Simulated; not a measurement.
# S4GeHgPt2, r2SCAN: a self-consistent calculation at fixed positions

Program: an electronic-structure code (development build), plane waves with its own PAW datasets. The cell is a known structure type with other elements put in, then strained and with its atoms displaced. It was generated, and needn't be a real material.

## Input

Lengths are in Å, energies in eV and positions fractional. Keys for the starting density, mixing and convergence are left out.

```yaml
crystal:
  lattice:
    - [-0.018748, 5.546671, 0.019072]
    - [5.626594, -0.018748, -0.019229]
    - [2.822395, 2.74564, -5.356484]
  atoms:
    - { symbol: S, position: [0.413027, 0.391804, 0.766996] }
    - { symbol: S, position: [0.584307, 0.151135, 0.261114] }
    - { symbol: S, position: [0.878139, 0.863923, 0.731131] }
    - { symbol: S, position: [0.139634, 0.616506, 0.250833] }
    - { symbol: Ge, position: [0.493229, 0.529592, 0.998699] }
    - { symbol: Hg, position: [0.016895, 0.001601, 0.997193] }
    - { symbol: Pt, position: [0.76287, 0.267687, 0.479604] }
    - { symbol: Pt, position: [0.262172, 0.760867, 0.497367] }
kpoints:
  mp_grid: { grid: [4, 4, 4], shift: [0.0, 0.5, 0.5] }
magnetization:
  spin_polarized: false
scf:
  occupations: { method: fermi_dirac }
  lower_state_search: "off"
hamiltonian:
  pseudopotentials: { kind: paw }
  xc: r2scan
basis:
  ecutwfc: 500
```

## Result

- Free energy: -46827.5891 eV per cell, -5853.4486 eV per atom (its zero depends on the PAW datasets)
- Energy extrapolated to zero smearing: -46827.5158 eV per cell
- Valence electrons: 94
- k-points at the start of the run: 32
- Spin: not polarised

Electrons near each atom are the smooth valence density's integral over a sphere (radii in Å: S 1.32, Ge 1.40, Hg 1.40, Pt 1.40). The spheres may overlap, only waves up to 11 Å⁻¹ are summed, and the values aren't ionic charges.

| Atom | Electrons |
|---|---|
| S 1 | 5.49 |
| S 2 | 5.53 |
| S 3 | 5.48 |
| S 4 | 5.61 |
| Ge 5 | 13.31 |
| Hg 6 | 18.64 |
| Pt 7 | 17.09 |
| Pt 8 | 17.11 |

Long-wave Fourier components of the smooth valence density, as its integral over the cell times exp(-iG·r), in electrons:

| h k l | d, Å | Re | Im |
|---|---|---|---|
| 0 0 1 | 5.356 | -1.64 | -1.86 |
| 0 1 1 | 4.995 | 1.83 | 1.93 |
| 0 1 0 | 4.967 | 3.05 | 1.96 |
| 1 0 0 | 4.939 | 3.12 | -2.62 |
| 1 0 1 | 4.912 | 3.81 | -2.42 |
| 1 -1 0 | 3.963 | -0.75 | -1.06 |
| 1 1 1 | 3.937 | -0.42 | 0.54 |
| 1 -1 -1 | 3.201 | 45.9 | -11.7 |
| 1 1 0 | 3.172 | 45.9 | 4.26 |
| 1 1 2 | 3.172 | 44.5 | -13.5 |
| 1 -1 1 | 3.171 | 45.3 | 14.1 |
| 0 1 2 | 3.024 | 6.99 | 1.46 |
| 1 0 -1 | 3.012 | 2.46 | -2.33 |
| 0 1 -1 | 3.006 | 4.98 | 0.87 |

This state isn't known to be the ground state.
